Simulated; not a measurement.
# Si2Mo6C4, a composed functional: a self-consistent calculation at fixed positions

Program: an electronic-structure code (development build), plane waves with its own PAW datasets. The cell is a known structure type with other elements put in, then strained and with its atoms displaced. It was generated, and needn't be a real material.

## Input

Lengths are in Å, energies in eV and positions fractional. Keys for the starting density, mixing and convergence are left out.

```yaml
crystal:
  lattice:
    - [1.570762, 2.729988, 0.004036]
    - [-1.581578, 2.736233, 0.002731]
    - [0.00751, 0.022472, 18.15702]
  atoms:
    - { symbol: Si, position: [0.006494, 0.968643, 0.251813] }
    - { symbol: Si, position: [0.991431, 0.020145, 0.757769] }
    - { symbol: Mo, position: [0.342282, 0.326021, 0.366419] }
    - { symbol: Mo, position: [0.645952, 0.657108, 0.871635] }
    - { symbol: Mo, position: [0.368491, 0.328082, 0.139756] }
    - { symbol: Mo, position: [0.694415, 0.662901, 0.634909] }
    - { symbol: Mo, position: [0.010218, 0.968295, 0.996647] }
    - { symbol: Mo, position: [0.973262, 0.001119, 0.501509] }
    - { symbol: C, position: [0.657364, 0.689151, 0.075203] }
    - { symbol: C, position: [0.309109, 0.36793, 0.56662] }
    - { symbol: C, position: [0.613951, 0.668784, 0.426998] }
    - { symbol: C, position: [0.369647, 0.290228, 0.932895] }
kpoints:
  mp_grid: { grid: [7, 7, 1], shift: [0.5, 0.5, 0.5] }
magnetization:
  spin_polarized: false
scf:
  occupations: { method: fermi_dirac, width: 0.1034 }
  lower_state_search: "off"
hamiltonian:
  pseudopotentials: { kind: paw }
  xc: { exchange: { rpbe: 0.35, rpw86: 0.65 }, correlation: pbe }
total_charge: -1
basis:
  ecutwfc: 420
```

## Result

- Free energy: -32195.6677 eV per cell, -2682.9723 eV per atom (its zero depends on the PAW datasets)
- Energy extrapolated to zero smearing: -32195.5018 eV per cell
- Valence electrons: 109
- k-points at the start of the run: 25
- Spin: not polarised

Electrons near each atom are the smooth valence density's integral over a sphere (radii in Å: Si 1.40, Mo 1.40, C 1.06). The spheres may overlap, only waves up to 11 Å⁻¹ are summed, and the values aren't ionic charges.

| Atom | Electrons |
|---|---|
| Si 1 | 3.39 |
| Si 2 | 3.28 |
| Mo 3 | 13.00 |
| Mo 4 | 13.04 |
| Mo 5 | 12.90 |
| Mo 6 | 12.81 |
| Mo 7 | 13.04 |
| Mo 8 | 13.04 |
| C 9 | 3.96 |
| C 10 | 4.07 |
| C 11 | 4.07 |
| C 12 | 4.19 |

Long-wave Fourier components of the smooth valence density, as its integral over the cell times exp(-iG·r), in electrons:

| h k l | d, Å | Re | Im |
|---|---|---|---|
| 0 0 1 | 18.157 | 0.13 | -0.49 |
| 0 0 2 | 9.079 | 22.5 | 0.91 |
| 0 0 3 | 6.052 | -0.37 | 2.74 |
| 0 0 4 | 4.539 | -17.9 | 3.28 |
| 0 0 5 | 3.631 | 0.16 | 3.55 |
| 0 0 6 | 3.026 | 15.3 | -0.15 |
| 0 1 0 | 2.736 | -2.50 | 1.02 |
| 1 1 0 | 2.733 | -0.78 | 2.67 |
| 1 0 0 | 2.726 | -4.90 | 1.50 |
| 0 1 1 | 2.705 | -13.6 | 1.00 |
| 0 1 -1 | 2.705 | 15.1 | 1.70 |
| 1 1 1 | 2.704 | 16.4 | -1.29 |
| 1 1 -1 | 2.702 | -13.8 | -0.27 |
| 1 0 1 | 2.697 | -16.0 | 1.44 |

This state isn't known to be the ground state.
